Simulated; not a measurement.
# La3Br3Si, PBE: a self-consistent calculation at fixed positions

Program: an electronic-structure code (development build), plane waves with its own PAW datasets. The cell is a known structure type with other elements put in, then strained and with its atoms displaced. It was generated, and needn't be a real material.

## Input

Lengths are in Å, energies in eV and positions fractional. Keys for the starting density, mixing and convergence are left out.

```yaml
crystal:
  lattice:
    - [6.022478, 0.210162, 0.164684]
    - [0.210162, 6.199771, -0.005776]
    - [0.164684, -0.005776, 6.094013]
  atoms:
    - { symbol: La, position: [0.468978, 0.446722, 0.008808] }
    - { symbol: La, position: [0.021263, 0.540665, 0.549124] }
    - { symbol: La, position: [0.508909, 0.02807, 0.464657] }
    - { symbol: Br, position: [0.548769, 0.978678, 0.977303] }
    - { symbol: Br, position: [0.998075, 0.481876, 0.965526] }
    - { symbol: Br, position: [0.022943, 0.010175, 0.508071] }
    - { symbol: Si, position: [0.468573, 0.547616, 0.49636] }
kpoints:
  mp_grid: { grid: [3, 3, 3], shift: [0.0, 0.5, 0.0] }
magnetization:
  spin_polarized: false
scf:
  occupations: { method: fermi_dirac }
  lower_state_search: "off"
hamiltonian:
  pseudopotentials: { kind: paw }
  xc: pbe
basis:
  ecutwfc: 420
```

## Result

- Free energy: -27744.1181 eV per cell, -3963.4454 eV per atom (its zero depends on the PAW datasets)
- Energy extrapolated to zero smearing: -27744.0410 eV per cell
- Valence electrons: 58
- k-points at the start of the run: 14
- Spin: not polarised

Electrons near each atom are the smooth valence density's integral over a sphere (radii in Å: La 1.40, Br 1.40, Si 1.40). The spheres may overlap, only waves up to 11 Å⁻¹ are summed, and the values aren't ionic charges.

| Atom | Electrons |
|---|---|
| La 1 | 8.24 |
| La 2 | 8.37 |
| La 3 | 8.23 |
| Br 4 | 6.15 |
| Br 5 | 6.27 |
| Br 6 | 6.16 |
| Si 7 | 3.30 |

Long-wave Fourier components of the smooth valence density, as its integral over the cell times exp(-iG·r), in electrons:

| h k l | d, Å | Re | Im |
|---|---|---|---|
| 0 1 0 | 6.189 | -5.21 | -1.42 |
| 0 0 1 | 6.087 | -5.50 | 2.48 |
| 1 0 0 | 6.005 | -5.45 | -1.94 |
| 1 1 0 | 4.466 | -9.04 | 6.47 |
| 1 0 1 | 4.396 | -8.11 | 6.31 |
| 0 1 -1 | 4.350 | -7.61 | 0.14 |
| 0 1 1 | 4.330 | -9.24 | -5.93 |
| 1 -1 0 | 4.169 | -8.06 | 0.71 |
| 1 0 -1 | 4.163 | -7.90 | -2.51 |
| 1 1 1 | 3.666 | 1.15 | -1.13 |
| 1 1 -1 | 3.539 | 1.45 | 2.47 |
| 1 -1 1 | 3.507 | 2.48 | 0.02 |
| 1 -1 -1 | 3.376 | 2.98 | 3.58 |
| 0 2 0 | 3.094 | 20.8 | -0.39 |

This state isn't known to be the ground state.
